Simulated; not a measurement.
# CeTl3, r2SCAN: a self-consistent calculation at fixed positions

Program: an electronic-structure code (development build), plane waves with its own PAW datasets. The cell is a slab in vacuum. It was generated, and needn't be a real material.

## Input

Lengths are in Å, energies in eV and positions fractional. Keys for the starting density, mixing and convergence are left out.

```yaml
crystal:
  lattice:
    - [4.758269, 0.0, 0.0]
    - [0.056169, -4.808759, 0.0]
    - [0.0, 0.0, 20.03025196]
  atoms:
    - { symbol: Ce, position: [0.025253, 0.988686, 0.46265442] }
    - { symbol: Tl, position: [0.040139, 0.546984, 0.57564188] }
    - { symbol: Tl, position: [0.505062, 0.569849, 0.42435812] }
    - { symbol: Tl, position: [0.369756, 0.924882, 0.5638353] }
kpoints:
  mp_grid: { grid: [4, 4, 1], shift: [0.5, 0.5, 0.0] }
magnetization:
  spin_polarized: true
scf:
  occupations: { method: fermi_dirac }
hamiltonian:
  pseudopotentials: { kind: paw }
  xc: r2scan
efield:
  axis: 3
  dipole_correction: true
basis:
  ecutwfc: 500
```

## Result

- Free energy: -40961.9870 eV per cell, -10240.4968 eV per atom (its zero depends on the PAW datasets)
- Energy extrapolated to zero smearing: -40961.9059 eV per cell
- Valence electrons: 51
- k-points at the start of the run: 8
- Spin: collinear
- Total spin moment of the cell: about 1.9 μB

Electrons near each atom are the smooth valence density's integral over a sphere (radii in Å: Ce 1.40, Tl 1.40). The spheres may overlap, only waves up to 11 Å⁻¹ are summed, and the values aren't ionic charges. The spin moments are the program's own, from other spheres that don't overlap.

| Atom | Electrons | Spin moment, μB |
|---|---|---|
| Ce 1 | 9.42 | 1.13 |
| Tl 2 | 11.45 | 0.01 |
| Tl 3 | 11.29 | 0.09 |
| Tl 4 | 11.58 | 0.02 |

Long-wave Fourier components of the smooth valence density, as the integral over the cell of the density times exp(-iG·r), in electrons:

| h k l | d, Å | Re | Im |
|---|---|---|---|
| 0 0 1 | 20.030 | -45.9 | 2.28 |
| 0 0 2 | 10.015 | 32.3 | -3.85 |
| 0 0 3 | 6.677 | -14.7 | 4.26 |
| 0 0 4 | 5.008 | -1.92 | -3.47 |
| 0 1 0 | 4.809 | -1.86 | 12.1 |
| 1 0 0 | 4.758 | 0.61 | -10.6 |
| 0 1 1 | 4.676 | -0.21 | -9.35 |
| 0 1 -1 | 4.676 | 1.71 | -12.3 |
| 1 0 1 | 4.629 | 2.80 | 14.1 |
| 1 0 -1 | 4.629 | -4.65 | 5.09 |
| 0 1 2 | 4.335 | 3.83 | 4.85 |
| 0 1 -2 | 4.335 | 0.37 | 9.82 |
| 1 0 2 | 4.298 | -4.75 | -14.3 |
| 1 0 -2 | 4.298 | 8.22 | 0.32 |

This state isn't known to be the ground state. An open f shell has many self-consistent states, and a run often ends in a higher one.
